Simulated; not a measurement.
# Se4Tb2, PBE: a self-consistent calculation at fixed positions

Program: an electronic-structure code (development build), plane waves with its own PAW datasets. The cell is a known structure type with other elements put in, then strained and with its atoms displaced. It was generated, and needn't be a real material.

## Input

Lengths are in Å, energies in eV and positions fractional. Keys for the starting density, mixing and convergence are left out.

```yaml
crystal:
  lattice:
    - [4.14723, 0.001087, 0.000753]
    - [0.001087, 4.149027, 0.006697]
    - [0.001536, 0.013664, 8.46698]
  atoms:
    - { symbol: Se, position: [0.081548, 0.970886, 0.980098] }
    - { symbol: Se, position: [0.552032, 0.454664, 0.967931] }
    - { symbol: Se, position: [0.580904, 0.976526, 0.620849] }
    - { symbol: Se, position: [0.961407, 0.538652, 0.359436] }
    - { symbol: Tb, position: [0.526577, 0.057834, 0.279426] }
    - { symbol: Tb, position: [0.966773, 0.587395, 0.701504] }
kpoints:
  mp_grid: { grid: [4, 4, 2], shift: [0.0, 0.5, 0.0] }
magnetization:
  spin_polarized: false
scf:
  occupations: { method: fermi_dirac }
  lower_state_search: "off"
hamiltonian:
  pseudopotentials: { kind: paw }
  xc: pbe
basis:
  ecutwfc: 420
```

## Result

- Free energy: -41761.2392 eV per cell, -6960.2065 eV per atom (its zero depends on the PAW datasets)
- Energy extrapolated to zero smearing: -41760.4300 eV per cell
- Valence electrons: 102
- k-points at the start of the run: 16
- Spin: not polarised

Electrons near each atom are the smooth valence density's integral over a sphere (radii in Å: Se 1.40, Tb 1.40). The spheres may overlap, only waves up to 11 Å⁻¹ are summed, and the values aren't ionic charges.

| Atom | Electrons |
|---|---|
| Se 1 | 14.85 |
| Se 2 | 14.86 |
| Se 3 | 15.25 |
| Se 4 | 15.10 |
| Tb 5 | 16.79 |
| Tb 6 | 17.01 |

Long-wave Fourier components of the smooth valence density, as its integral over the cell times exp(-iG·r), in electrons:

| h k l | d, Å | Re | Im |
|---|---|---|---|
| 0 0 1 | 8.467 | 0.70 | 3.14 |
| 0 0 2 | 4.234 | -2.55 | 5.01 |
| 0 1 0 | 4.149 | 1.66 | 6.17 |
| 1 0 0 | 4.147 | 0.24 | 12.6 |
| 0 1 1 | 3.731 | -9.69 | -12.0 |
| 1 0 1 | 3.725 | -4.44 | -1.83 |
| 1 0 -1 | 3.724 | 0.33 | -17.4 |
| 0 1 -1 | 3.721 | 10.3 | 0.74 |
| 0 1 2 | 2.968 | 6.05 | -15.4 |
| 1 0 2 | 2.963 | 1.86 | 1.58 |
| 1 0 -2 | 2.962 | -4.81 | -13.5 |
| 0 1 -2 | 2.958 | -3.31 | 10.5 |
| 1 1 0 | 2.934 | -20.7 | 9.49 |
| 1 -1 0 | 2.932 | -20.5 | -21.6 |

This state isn't known to be the ground state.
